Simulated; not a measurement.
# MgTl, r2SCAN: a self-consistent calculation at fixed positions

Program: an electronic-structure code (development build), plane waves with its own PAW datasets. The cell is a known structure type with other elements put in, at an estimated volume, with no exact symmetry. It was generated, and needn't be a real material.

## Input

Lengths are in Å, energies in eV and positions fractional. Keys for the starting density, mixing and convergence are left out.

```yaml
crystal:
  lattice:
    - [3.6001378, 0.004, 0.00461173]
    - [0.004, 3.59556146, -0.00471587]
    - [0.00461173, -0.00471587, 3.6293572]
  atoms:
    - { symbol: Mg, position: [0.014155, 0.996431, 0.014279] }
    - { symbol: Tl, position: [0.518135, 0.538964, 0.468332] }
kpoints:
  mp_grid: { grid: [5, 5, 5], shift: [0.0, 0.0, 0.5] }
magnetization:
  spin_polarized: false
scf:
  occupations: { method: fermi_dirac, width: 0.1433 }
  lower_state_search: "off"
hamiltonian:
  pseudopotentials: { kind: paw }
  xc: r2scan
basis:
  ecutwfc: 500
```

## Result

- Free energy: -13385.0231 eV per cell, -6692.5116 eV per atom (its zero depends on the PAW datasets)
- Energy extrapolated to zero smearing: -13385.0018 eV per cell
- Valence electrons: 23
- k-points at the start of the run: 63
- Spin: not polarised

Electrons near each atom are the smooth valence density's integral over a sphere (radii in Å: Mg 1.40, Tl 1.40). The spheres may overlap, only waves up to 11 Å⁻¹ are summed, and the values aren't ionic charges.

| Atom | Electrons |
|---|---|
| Mg 1 | 8.79 |
| Tl 2 | 11.39 |

Long-wave Fourier components of the smooth valence density, as its integral over the cell times exp(-iG·r), in electrons:

| h k l | d, Å | Re | Im |
|---|---|---|---|
| 0 0 1 | 3.629 | -0.55 | -2.34 |
| 1 0 0 | 3.600 | -0.65 | 0.27 |
| 0 1 0 | 3.595 | -0.42 | 2.18 |
| 1 0 1 | 2.559 | 12.1 | -0.69 |
| 0 1 -1 | 2.558 | 11.6 | -1.69 |
| 1 0 -1 | 2.553 | 11.9 | -1.72 |
| 0 1 1 | 2.551 | 12.1 | -0.70 |
| 1 1 0 | 2.547 | 11.8 | -2.40 |
| 1 -1 0 | 2.541 | 12.0 | 0.00 |
| 1 -1 1 | 2.085 | 1.92 | -2.51 |
| 1 1 -1 | 2.085 | 2.44 | 2.30 |
| 1 1 1 | 2.085 | 1.80 | -0.27 |
| 1 -1 -1 | 2.078 | 1.84 | 0.15 |
| 0 0 2 | 1.815 | 8.18 | 0.23 |

This state isn't known to be the ground state.
